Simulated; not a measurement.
# Ni5Sb, PBE: a self-consistent calculation at fixed positions

Program: an electronic-structure code (development build), plane waves with its own PAW datasets. The cell is a known structure type with other elements put in, at an estimated volume. It was generated, and needn't be a real material.

## Input

Lengths are in Å, energies in eV and positions fractional. Keys for the starting density, mixing and convergence are left out.

```yaml
crystal:
  lattice:
    - [4.940642, 0.0, 0.0]
    - [-2.470321, 4.278724, 0.0]
    - [0.0, 0.0, 4.027399]
  atoms:
    - { symbol: Ni, position: [0.5, 0.0, 0.5] }
    - { symbol: Ni, position: [0.5, 0.5, 0.5] }
    - { symbol: Ni, position: [0.0, 0.5, 0.5] }
    - { symbol: Sb, position: [0.0, 0.0, 0.0] }
    - { symbol: Ni, position: [0.3333, 0.6667, 0.0] }
    - { symbol: Ni, position: [0.6666, 0.3333, 0.0] }
kpoints:
  mp_grid: { grid: [4, 4, 5], shift: [0.0, 0.0, 0.0] }
magnetization:
  spin_polarized: false
scf:
  occupations: { method: fermi_dirac, width: 0.1131 }
  lower_state_search: "off"
hamiltonian:
  pseudopotentials: { kind: paw }
  xc: pbe
basis:
  ecutwfc: 420
```

## Result

- Free energy: -35682.2516 eV per cell, -5947.0419 eV per atom (its zero depends on the PAW datasets)
- Energy extrapolated to zero smearing: -35682.0674 eV per cell
- Valence electrons: 105
- k-points at the start of the run: 21
- Spin: not polarised

Electrons near each atom are the smooth valence density's integral over a sphere (radii in Å: Ni 1.38, Sb 1.40). The spheres may overlap, only waves up to 11 Å⁻¹ are summed, and the values aren't ionic charges.

| Atom | Electrons |
|---|---|
| Ni 1 | 17.74 |
| Ni 2 | 17.74 |
| Ni 3 | 17.74 |
| Sb 4 | 12.89 |
| Ni 5 | 17.74 |
| Ni 6 | 17.74 |

Long-wave Fourier components of the smooth valence density, as its integral over the cell times exp(-iG·r), in electrons:

| h k l | d, Å | Re | Im |
|---|---|---|---|
| 0 1 0 | 4.279 | -19.9 | 0.00 |
| 1 0 0 | 4.279 | -19.9 | 0.00 |
| 1 -1 0 | 4.279 | -19.9 | 0.00 |
| 0 0 1 | 4.027 | -4.47 | 0.00 |
| 0 1 1 | 2.933 | 8.65 | 0.00 |
| 0 1 -1 | 2.933 | 8.65 | 0.00 |
| 1 0 1 | 2.933 | 8.64 | 0.00 |
| 1 0 -1 | 2.933 | 8.64 | 0.00 |
| 1 -1 1 | 2.933 | 8.64 | 0.00 |
| 1 -1 -1 | 2.933 | 8.64 | 0.00 |
| 1 1 0 | 2.470 | 19.6 | 0.01 |
| 1 -2 0 | 2.470 | 19.6 | 0.01 |
| 2 -1 0 | 2.470 | 19.6 | 0.02 |
| 0 2 0 | 2.139 | 28.3 | 0.00 |

This state isn't known to be the ground state.
